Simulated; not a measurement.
# InHo3, r2SCAN: a self-consistent calculation at fixed positions

Program: an electronic-structure code (development build), plane waves with its own PAW datasets. The cell is a known structure type with other elements put in, at an estimated volume. It was generated, and needn't be a real material.

## Input

Lengths are in Å, energies in eV and positions fractional. Keys for the starting density, mixing and convergence are left out.

```yaml
crystal:
  lattice:
    - [4.707661, 0.0, 0.0]
    - [0.0, 4.707661, 0.0]
    - [0.0, 0.0, 4.707661]
  atoms:
    - { symbol: In, position: [0.0, 0.0, 0.0] }
    - { symbol: Ho, position: [0.0, 0.5, 0.5] }
    - { symbol: Ho, position: [0.5, 0.0, 0.5] }
    - { symbol: Ho, position: [0.5, 0.5, 0.0] }
kpoints:
  mp_grid: { grid: [4, 4, 4], shift: [0.5, 0.5, 0.5] }
magnetization:
  spin_polarized: false
scf:
  occupations: { method: fermi_dirac }
  lower_state_search: standard
hamiltonian:
  pseudopotentials: { kind: paw }
  xc: r2scan
basis:
  ecutwfc: 500
```

## Result

- Free energy: -39597.0134 eV per cell, -9899.2533 eV per atom (its zero depends on the PAW datasets)
- Energy extrapolated to zero smearing: -39596.4744 eV per cell
- Valence electrons: 76
- k-points at the start of the run: 32 (the crystal's symmetry wasn't imposed)
- Spin: not polarised

Electrons near each atom are the smooth valence density's integral over a sphere (radii in Å: In 1.40, Ho 1.40). The spheres may overlap, only waves up to 11 Å⁻¹ are summed, and the values aren't ionic charges.

| Atom | Electrons |
|---|---|
| In 1 | 11.62 |
| Ho 2 | 18.98 |
| Ho 3 | 18.98 |
| Ho 4 | 18.98 |

Long-wave Fourier components of the smooth valence density, as its integral over the cell times exp(-iG·r), in electrons:

| h k l | d, Å | Re | Im |
|---|---|---|---|
| 0 0 1 | 4.708 | -6.81 | 0.00 |
| 0 1 0 | 4.708 | -6.81 | 0.00 |
| 1 0 0 | 4.708 | -6.81 | 0.00 |
| 0 1 1 | 3.329 | -6.08 | 0.00 |
| 0 1 -1 | 3.329 | -6.09 | 0.00 |
| 1 0 1 | 3.329 | -6.09 | 0.00 |
| 1 0 -1 | 3.329 | -6.09 | 0.00 |
| 1 1 0 | 3.329 | -6.08 | 0.00 |
| 1 -1 0 | 3.329 | -6.09 | 0.00 |
| 1 1 1 | 2.718 | 44.6 | 0.00 |
| 1 1 -1 | 2.718 | 44.6 | 0.00 |
| 1 -1 1 | 2.718 | 44.6 | 0.00 |
| 1 -1 -1 | 2.718 | 44.6 | 0.00 |
| 0 0 2 | 2.354 | 39.5 | 0.00 |

This state isn't known to be the ground state.
